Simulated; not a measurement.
# Pt6Cr2, LDA: a self-consistent calculation at fixed positions

Program: an electronic-structure code (development build), plane waves with its own PAW datasets. The cell is strained, with displaced atoms. It was generated, and needn't be a real material.

## Input

Lengths are in Å, energies in eV and positions fractional. Keys for the starting density, mixing and convergence are left out.

```yaml
crystal:
  lattice:
    - [7.668879, -0.203796, 0.27421]
    - [-0.101898, 3.862022, -0.041348]
    - [0.137105, -0.041348, 3.889642]
  atoms:
    - { symbol: Pt, position: [0.999037, 0.502867, 0.456767], spin: 0.0 }
    - { symbol: Pt, position: [0.485431, 0.463013, 0.534759], spin: 0.0 }
    - { symbol: Pt, position: [0.249023, 0.987887, 0.441534], spin: 0.0 }
    - { symbol: Pt, position: [0.76308, 0.980623, 0.532764], spin: 0.0 }
    - { symbol: Pt, position: [0.2485, 0.491363, 0.970218], spin: 0.0 }
    - { symbol: Pt, position: [0.769727, 0.478799, 0.072815], spin: 0.0 }
    - { symbol: Cr, position: [0.993533, 0.038165, 0.013016], spin: 3.0 }
    - { symbol: Cr, position: [0.521371, 0.015374, 0.944257], spin: 3.0 }
kpoints:
  mp_grid: { grid: [3, 5, 5], shift: [0.0, 0.0, 0.5] }
magnetization:
  spin_polarized: true
scf:
  occupations: { method: fermi_dirac }
hamiltonian:
  pseudopotentials: { kind: paw }
  xc: lda
basis:
  ecutwfc: 420
```

## Result

- Free energy: -80115.3340 eV per cell, -10014.4168 eV per atom (its zero depends on the PAW datasets)
- Energy extrapolated to zero smearing: -80115.1969 eV per cell
- Valence electrons: 136
- k-points at the start of the run: 38
- Spin: collinear
- Total spin moment of the cell: about 5.0 μB

Electrons near each atom are the smooth valence density's integral over a sphere (radii in Å: Pt 1.40, Cr 1.40). The spheres may overlap, only waves up to 11 Å⁻¹ are summed, and the values aren't ionic charges. The spin moments are the program's own, from other spheres that don't overlap.

| Atom | Electrons | Spin moment, μB |
|---|---|---|
| Pt 1 | 17.44 | -0.02 |
| Pt 2 | 17.31 | 0.00 |
| Pt 3 | 17.23 | 0.00 |
| Pt 4 | 17.32 | 0.03 |
| Pt 5 | 17.32 | -0.03 |
| Pt 6 | 17.38 | 0.00 |
| Cr 7 | 13.72 | 2.16 |
| Cr 8 | 13.60 | 2.35 |

Long-wave Fourier components of the smooth valence density, as the integral over the cell of the density times exp(-iG·r), in electrons:

| h k l | d, Å | Re | Im |
|---|---|---|---|
| 1 0 0 | 7.647 | 3.82 | 0.67 |
| 0 0 1 | 3.882 | -4.97 | -3.22 |
| 0 1 0 | 3.857 | -4.62 | -6.30 |
| 2 0 0 | 3.823 | -4.64 | 5.47 |
| 1 0 1 | 3.564 | 1.81 | -9.83 |
| 1 -1 0 | 3.518 | -1.45 | 1.37 |
| 1 1 0 | 3.374 | -0.67 | 4.27 |
| 1 0 -1 | 3.367 | 0.68 | 11.6 |
| 2 0 1 | 2.825 | -0.83 | 2.87 |
| 2 -1 0 | 2.789 | -3.25 | 0.89 |
| 0 1 -1 | 2.762 | -1.97 | -8.32 |
| 0 1 1 | 2.711 | -1.43 | -0.61 |
| 1 -1 1 | 2.673 | -13.9 | 7.88 |
| 2 1 0 | 2.648 | -1.88 | -9.08 |

This state isn't known to be the ground state.
